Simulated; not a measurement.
# InNb, PBE: a self-consistent calculation at fixed positions

Program: an electronic-structure code (development build), plane waves with its own PAW datasets. The cell is a known structure type with other elements put in, then strained and with its atoms displaced. It was generated, and needn't be a real material.

## Input

Lengths are in Å, energies in eV and positions fractional. Keys for the starting density, mixing and convergence are left out.

```yaml
crystal:
  lattice:
    - [0.002292, 2.894754, 2.966374]
    - [2.75532, 0.032825, 2.935841]
    - [2.758843, 2.867745, 0.029302]
  atoms:
    - { symbol: In, position: [0.99335, 0.003326, 0.02086] }
    - { symbol: Nb, position: [0.255158, 0.264401, 0.25422] }
kpoints:
  mp_grid: { grid: [5, 6, 6], shift: [0.0, 0.0, 0.5] }
magnetization:
  spin_polarized: false
scf:
  occupations: { method: fermi_dirac }
  lower_state_search: "off"
hamiltonian:
  pseudopotentials: { kind: paw }
  xc: pbe
basis:
  ecutwfc: 420
```

## Result

- Free energy: -10145.3326 eV per cell, -5072.6663 eV per atom (its zero depends on the PAW datasets)
- Energy extrapolated to zero smearing: -10145.3084 eV per cell
- Valence electrons: 26
- k-points at the start of the run: 90
- Spin: not polarised

Electrons near each atom are the smooth valence density's integral over a sphere (radii in Å: In 1.40, Nb 1.40). The spheres may overlap, only waves up to 11 Å⁻¹ are summed, and the values aren't ionic charges.

| Atom | Electrons |
|---|---|
| In 1 | 12.19 |
| Nb 2 | 11.58 |

Long-wave Fourier components of the smooth valence density, as its integral over the cell times exp(-iG·r), in electrons:

| h k l | d, Å | Re | Im |
|---|---|---|---|
| 1 1 1 | 3.314 | 9.24 | 6.49 |
| 1 0 0 | 3.310 | 7.92 | -7.10 |
| 0 0 1 | 3.271 | 7.83 | -8.43 |
| 0 1 0 | 3.265 | 7.41 | -7.48 |
| 1 1 0 | 2.936 | 0.85 | 0.96 |
| 1 0 1 | 2.864 | 0.79 | -0.27 |
| 0 1 1 | 2.756 | 0.80 | -0.33 |
| 2 1 1 | 2.072 | 8.89 | -1.07 |
| 0 1 -1 | 2.029 | 8.64 | 0.28 |
| 1 0 -1 | 2.010 | 8.50 | 0.79 |
| 1 2 1 | 2.009 | 8.40 | -1.52 |
| 1 1 2 | 1.988 | 8.24 | -1.77 |
| 1 -1 0 | 1.984 | 8.33 | 0.50 |
| 2 2 1 | 1.766 | 2.97 | -3.08 |

This state isn't known to be the ground state.
